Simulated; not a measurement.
# Cl, a composed functional: a self-consistent calculation at fixed positions

Program: an electronic-structure code (development build), plane waves with its own PAW datasets. The system is an isolated atom, molecule or cluster in a periodic box.

## Input

Lengths are in Å, energies in eV and positions fractional. Keys for the starting density, mixing and convergence are left out.

```yaml
crystal:
  lattice:
    - [10.785069, 0.0, 0.0]
    - [0.0, 9.283701, 0.0]
    - [0.0, 0.0, 9.781879]
  atoms:
    - { symbol: Cl, position: [0.679657, 0.236023, 0.606167] }
kpoints:
  mp_grid: { grid: [1, 1, 1], shift: [0.0, 0.0, 0.0] }
magnetization:
  spin_polarized: false
scf:
  occupations: { method: gaussian, width: 0.0325 }
  lower_state_search: "off"
hamiltonian:
  pseudopotentials: { kind: paw }
  xc: { exchange: { b88: 0.16, rpw86: 0.84 }, correlation: pbe }
basis:
  ecutwfc: 420
```

## Result

- Free energy: -1091.4629 eV per cell, -1091.4629 eV per atom (its zero depends on the PAW datasets)
- Energy extrapolated to zero smearing: -1091.4457 eV per cell
- Valence electrons: 7
- k-points at the start of the run: 1
- Spin: not polarised

Electrons near each atom are the smooth valence density's integral over a sphere (radii in Å: Cl 1.28). The spheres may overlap, only waves up to 11 Å⁻¹ are summed, and the values aren't ionic charges.

| Atom | Electrons |
|---|---|
| Cl 1 | 5.81 |

Long-wave Fourier components of the smooth valence density, as its integral over the cell times exp(-iG·r), in electrons:

| h k l | d, Å | Re | Im |
|---|---|---|---|
| 1 0 0 | 10.785 | -2.82 | 5.97 |
| 0 0 1 | 9.782 | -5.12 | 4.03 |
| 0 1 0 | 9.284 | 0.57 | -6.44 |
| 1 0 1 | 7.246 | -1.37 | -6.00 |
| 1 0 -1 | 7.246 | 5.51 | -2.74 |
| 1 1 0 | 7.036 | 5.27 | 3.08 |
| 1 -1 0 | 7.036 | -5.72 | -2.12 |
| 0 1 1 | 6.734 | 3.30 | 5.05 |
| 0 1 -1 | 6.734 | -4.13 | 4.39 |
| 1 1 1 | 5.712 | -5.64 | 0.78 |
| 1 1 -1 | 5.712 | -2.08 | -5.30 |
| 1 -1 1 | 5.712 | 5.42 | -1.75 |
| 1 -1 -1 | 5.712 | 2.97 | 4.86 |
| 2 0 0 | 5.393 | -3.52 | -4.29 |

This state isn't known to be the ground state.
